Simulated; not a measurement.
# B2Sb5Ru6, r2SCAN: a self-consistent calculation at fixed positions

Program: an electronic-structure code (development build), plane waves with its own PAW datasets. The cell is a known structure type with other elements put in, at an estimated volume. It was generated, and needn't be a real material.

## Input

Lengths are in Å, energies in eV and positions fractional. Keys for the starting density, mixing and convergence are left out.

```yaml
crystal:
  lattice:
    - [3.3366, 5.779156, 0.0]
    - [-3.3366, 5.779156, 0.0]
    - [0.0, 0.0, 5.679762]
  atoms:
    - { symbol: B, position: [0.0, 0.0, 0.5] }
    - { symbol: Sb, position: [0.0, 0.5982, 0.0] }
    - { symbol: Sb, position: [0.5982, 0.4018, 0.0] }
    - { symbol: Sb, position: [0.4018, 0.0, 0.0] }
    - { symbol: B, position: [0.0, 0.0, 0.0] }
    - { symbol: Sb, position: [0.3333, 0.3334, 0.5] }
    - { symbol: Sb, position: [0.6667, 0.6666, 0.5] }
    - { symbol: Ru, position: [0.2551, 0.7449, 0.2542] }
    - { symbol: Ru, position: [0.7449, 0.0, 0.7458] }
    - { symbol: Ru, position: [0.0, 0.2551, 0.2542] }
    - { symbol: Ru, position: [0.2551, 0.7449, 0.7458] }
    - { symbol: Ru, position: [0.7449, 0.0, 0.2542] }
    - { symbol: Ru, position: [0.0, 0.2551, 0.7458] }
kpoints:
  mp_grid: { grid: [3, 3, 3], shift: [0.0, 0.0, 0.5] }
magnetization:
  spin_polarized: false
scf:
  occupations: { method: fermi_dirac, width: 0.0524 }
  lower_state_search: "off"
hamiltonian:
  pseudopotentials: { kind: paw }
  xc: r2scan
basis:
  ecutwfc: 500
```

## Result

- Free energy: -68154.4485 eV per cell, -5242.6499 eV per atom (its zero depends on the PAW datasets)
- Energy extrapolated to zero smearing: -68154.4276 eV per cell
- Valence electrons: 177
- k-points at the start of the run: 8
- Spin: not polarised

Electrons near each atom are the smooth valence density's integral over a sphere (radii in Å: B 1.15, Sb 1.40, Ru 1.40). The spheres may overlap, only waves up to 11 Å⁻¹ are summed, and the values aren't ionic charges.

| Atom | Electrons |
|---|---|
| B 1 | 3.07 |
| Sb 2 | 13.22 |
| Sb 3 | 13.22 |
| Sb 4 | 13.22 |
| B 5 | 3.07 |
| Sb 6 | 13.07 |
| Sb 7 | 13.07 |
| Ru 8 | 15.36 |
| Ru 9 | 15.36 |
| Ru 10 | 15.36 |
| Ru 11 | 15.36 |
| Ru 12 | 15.36 |
| Ru 13 | 15.36 |

Long-wave Fourier components of the smooth valence density, as its integral over the cell times exp(-iG·r), in electrons:

| h k l | d, Å | Re | Im |
|---|---|---|---|
| 0 1 0 | 5.779 | 10.1 | 0.00 |
| 1 0 0 | 5.779 | 10.1 | 0.00 |
| 1 1 0 | 5.779 | 10.1 | 0.00 |
| 0 0 1 | 5.680 | 10.3 | 0.00 |
| 0 1 1 | 4.051 | 3.43 | 0.00 |
| 0 1 -1 | 4.051 | 3.43 | 0.00 |
| 1 1 1 | 4.051 | 3.42 | 0.00 |
| 1 1 -1 | 4.051 | 3.42 | 0.00 |
| 1 0 1 | 4.051 | 3.42 | 0.00 |
| 1 0 -1 | 4.051 | 3.42 | 0.00 |
| 1 2 0 | 3.337 | -12.7 | 23.5 |
| 1 -1 0 | 3.337 | -12.7 | 23.5 |
| 2 1 0 | 3.337 | -12.7 | -23.5 |
| 0 2 0 | 2.890 | -10.4 | 0.00 |

This state isn't known to be the ground state.
